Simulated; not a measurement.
# Pt4Sb4Al4, r2SCAN: a self-consistent calculation at fixed positions

Program: an electronic-structure code (development build), plane waves with its own PAW datasets. The cell is a known structure type with other elements put in, then strained and with its atoms displaced. It was generated, and needn't be a real material.

## Input

Lengths are in Å, energies in eV and positions fractional. Keys for the starting density, mixing and convergence are left out.

```yaml
crystal:
  lattice:
    - [6.631522, -0.043529, 0.005839]
    - [-0.043529, 6.650615, -0.028948]
    - [0.005839, -0.028948, 6.665812]
  atoms:
    - { symbol: Pt, position: [0.98963, 0.005095, 0.994414] }
    - { symbol: Pt, position: [0.497769, 0.990986, 0.506503] }
    - { symbol: Pt, position: [0.500569, 0.494534, 0.998528] }
    - { symbol: Pt, position: [0.987356, 0.484609, 0.513913] }
    - { symbol: Sb, position: [0.368123, 0.377281, 0.388257] }
    - { symbol: Sb, position: [0.140793, 0.59963, 0.864551] }
    - { symbol: Sb, position: [0.880365, 0.13622, 0.630855] }
    - { symbol: Sb, position: [0.631564, 0.855973, 0.124342] }
    - { symbol: Al, position: [0.603411, 0.598513, 0.619977] }
    - { symbol: Al, position: [0.874628, 0.378254, 0.138446] }
    - { symbol: Al, position: [0.146958, 0.869746, 0.383666] }
    - { symbol: Al, position: [0.392383, 0.131363, 0.887072] }
kpoints:
  mp_grid: { grid: [3, 3, 3], shift: [0.0, 0.5, 0.0] }
magnetization:
  spin_polarized: false
scf:
  occupations: { method: fermi_dirac, width: 0.0327 }
  lower_state_search: "off"
hamiltonian:
  pseudopotentials: { kind: paw }
  xc: r2scan
basis:
  ecutwfc: 500
```

## Result

- Free energy: -78307.5765 eV per cell, -6525.6314 eV per atom (its zero depends on the PAW datasets)
- Energy extrapolated to zero smearing: -78307.5625 eV per cell
- Valence electrons: 144
- k-points at the start of the run: 14
- Spin: not polarised

Electrons near each atom are the smooth valence density's integral over a sphere (radii in Å: Pt 1.40, Sb 1.40, Al 1.40). The spheres may overlap, only waves up to 11 Å⁻¹ are summed, and the values aren't ionic charges.

| Atom | Electrons |
|---|---|
| Pt 1 | 16.93 |
| Pt 2 | 16.95 |
| Pt 3 | 17.05 |
| Pt 4 | 17.08 |
| Sb 5 | 13.06 |
| Sb 6 | 13.03 |
| Sb 7 | 13.07 |
| Sb 8 | 13.03 |
| Al 9 | 1.86 |
| Al 10 | 1.76 |
| Al 11 | 1.73 |
| Al 12 | 1.77 |

Long-wave Fourier components of the smooth valence density, as its integral over the cell times exp(-iG·r), in electrons:

| h k l | d, Å | Re | Im |
|---|---|---|---|
| 0 0 1 | 6.666 | -1.07 | 4.37 |
| 0 1 0 | 6.650 | -3.66 | -3.02 |
| 1 0 0 | 6.631 | -0.55 | 0.74 |
| 0 1 -1 | 4.728 | -2.48 | 21.5 |
| 1 -1 0 | 4.727 | 1.44 | 25.7 |
| 1 0 1 | 4.705 | 0.89 | 22.2 |
| 1 0 -1 | 4.697 | -1.73 | -19.1 |
| 0 1 1 | 4.688 | 2.81 | 18.5 |
| 1 1 0 | 4.665 | -0.44 | 15.7 |
| 1 -1 1 | 3.869 | 35.8 | -14.1 |
| 1 -1 -1 | 3.842 | 39.8 | 17.1 |
| 1 1 -1 | 3.831 | 36.6 | -9.28 |
| 1 1 1 | 3.813 | 34.6 | 16.1 |
| 0 0 2 | 3.333 | 47.4 | -2.16 |

This state isn't known to be the ground state.
